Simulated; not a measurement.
# Cd6Tm2, PBE: a self-consistent calculation at fixed positions

Program: an electronic-structure code (development build), plane waves with its own PAW datasets. The cell is strained, with displaced atoms. It was generated, and needn't be a real material.

## Input

Lengths are in Å, energies in eV and positions fractional. Keys for the starting density, mixing and convergence are left out.

```yaml
crystal:
  lattice:
    - [3.547948, 5.222757, -0.00731]
    - [3.568441, -5.236467, 0.034575]
    - [-0.018406, 0.018917, -4.785427]
  atoms:
    - { symbol: Cd, position: [0.822826, 0.178439, 0.798436] }
    - { symbol: Cd, position: [0.17984, 0.816431, 0.285406] }
    - { symbol: Cd, position: [0.311441, 0.135321, 0.744308] }
    - { symbol: Cd, position: [0.692946, 0.855359, 0.255704] }
    - { symbol: Cd, position: [0.107836, 0.314093, 0.262821] }
    - { symbol: Cd, position: [0.934671, 0.69276, 0.729101] }
    - { symbol: Tm, position: [0.342647, 0.599222, 0.778718] }
    - { symbol: Tm, position: [0.656401, 0.406825, 0.289981] }
kpoints:
  mp_grid: { grid: [3, 3, 4], shift: [0.5, 0.0, 0.5] }
magnetization:
  spin_polarized: false
scf:
  occupations: { method: fermi_dirac }
  lower_state_search: "off"
hamiltonian:
  pseudopotentials: { kind: paw }
  xc: pbe
basis:
  ecutwfc: 420
```

## Result

- Free energy: -75350.3199 eV per cell, -9418.7900 eV per atom (its zero depends on the PAW datasets)
- Energy extrapolated to zero smearing: -75349.9215 eV per cell
- Valence electrons: 166
- k-points at the start of the run: 18
- Spin: not polarised

Electrons near each atom are the smooth valence density's integral over a sphere (radii in Å: Cd 1.40, Tm 1.40). The spheres may overlap, only waves up to 11 Å⁻¹ are summed, and the values aren't ionic charges.

| Atom | Electrons |
|---|---|
| Cd 1 | 18.80 |
| Cd 2 | 18.88 |
| Cd 3 | 18.83 |
| Cd 4 | 18.83 |
| Cd 5 | 18.87 |
| Cd 6 | 18.92 |
| Tm 7 | 20.95 |
| Tm 8 | 20.94 |

Long-wave Fourier components of the smooth valence density, as its integral over the cell times exp(-iG·r), in electrons:

| h k l | d, Å | Re | Im |
|---|---|---|---|
| 0 1 0 | 5.894 | -9.18 | 1.83 |
| 1 0 0 | 5.873 | 10.2 | -4.08 |
| 1 -1 0 | 5.229 | -0.37 | -0.82 |
| 0 0 1 | 4.785 | -4.78 | -0.15 |
| 0 1 -1 | 3.735 | -0.37 | -5.49 |
| 1 0 -1 | 3.713 | -16.0 | -0.83 |
| 1 0 1 | 3.706 | 13.8 | 2.47 |
| 0 1 1 | 3.696 | 4.77 | -1.92 |
| 1 1 0 | 3.558 | 9.89 | 2.97 |
| 1 -1 1 | 3.544 | -2.36 | 9.76 |
| 1 -1 -1 | 3.516 | -1.00 | 18.5 |
| 1 -2 0 | 3.135 | -7.74 | 2.34 |
| 2 -1 0 | 3.126 | -9.61 | -1.23 |
| 0 2 0 | 2.947 | -30.4 | -0.43 |

This state isn't known to be the ground state.
